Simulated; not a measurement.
# SbLiS4ZnPd, a composed functional: a self-consistent calculation at fixed positions

Program: an electronic-structure code (development build), plane waves with its own PAW datasets. The cell is a crystal's, with a point defect. It was generated, and needn't be a real material.

## Input

Lengths are in Å, energies in eV and positions fractional. Keys for the starting density, mixing and convergence are left out.

```yaml
crystal:
  lattice:
    - [-0.089898, 6.182639, 0.079748]
    - [6.346665, -0.089898, 0.105522]
    - [3.046419, 2.984426, -4.709167]
  atoms:
    - { symbol: Sb, position: [0.73987, 0.243856, 0.500552] }
    - { symbol: Li, position: [0.503196, 0.502609, 0.003265] }
    - { symbol: S, position: [0.411232, 0.931583, 0.729707] }
    - { symbol: S, position: [0.066943, 0.130816, 0.288487] }
    - { symbol: S, position: [0.850303, 0.348728, 0.741939] }
    - { symbol: S, position: [0.661456, 0.594386, 0.259982] }
    - { symbol: Zn, position: [0.992592, 0.987657, 0.993326] }
    - { symbol: Pd, position: [0.219119, 0.520389, 0.754886] }
kpoints:
  mp_grid: { grid: [4, 4, 4], shift: [0.5, 0.5, 0.5] }
magnetization:
  spin_polarized: false
scf:
  occupations: { method: fermi_dirac }
  lower_state_search: "off"
hamiltonian:
  pseudopotentials: { kind: paw }
  xc: { exchange: { b88: 0.29, pbe: 0.71 }, correlation: pbesol }
basis:
  ecutwfc: 420
```

## Result

- Free energy: -20643.6429 eV per cell, -2580.4554 eV per atom (its zero depends on the PAW datasets)
- Energy extrapolated to zero smearing: -20643.6391 eV per cell
- Valence electrons: 72
- k-points at the start of the run: 32
- Spin: not polarised

Electrons near each atom are the smooth valence density's integral over a sphere (radii in Å: Sb 1.40, Li 1.40, S 1.32, Zn 1.40, Pd 1.40). The spheres may overlap, only waves up to 11 Å⁻¹ are summed, and the values aren't ionic charges.

| Atom | Electrons |
|---|---|
| Sb 1 | 13.74 |
| Li 2 | 2.57 |
| S 3 | 5.53 |
| S 4 | 5.40 |
| S 5 | 5.44 |
| S 6 | 5.42 |
| Zn 7 | 11.01 |
| Pd 8 | 17.10 |

Long-wave Fourier components of the smooth valence density, as its integral over the cell times exp(-iG·r), in electrons:

| h k l | d, Å | Re | Im |
|---|---|---|---|
| 0 1 0 | 5.376 | -6.17 | -12.0 |
| 1 0 0 | 5.259 | 10.8 | 0.67 |
| 0 1 1 | 5.210 | 5.30 | 0.85 |
| 1 0 1 | 5.134 | 24.1 | -10.9 |
| 0 0 1 | 4.798 | -0.95 | 15.6 |
| 1 -1 0 | 4.492 | -4.51 | 12.8 |
| 1 1 1 | 4.362 | -14.4 | -0.38 |
| 1 1 0 | 3.298 | 19.2 | 3.11 |
| 1 -1 1 | 3.288 | 8.03 | -15.0 |
| 1 -1 -1 | 3.271 | 31.1 | 15.2 |
| 0 2 1 | 3.171 | 12.4 | 14.4 |
| 1 1 2 | 3.162 | 20.0 | 1.31 |
| 2 0 1 | 3.090 | 13.4 | -9.10 |
| 0 1 -1 | 2.896 | 5.92 | 19.2 |

This state isn't known to be the ground state.
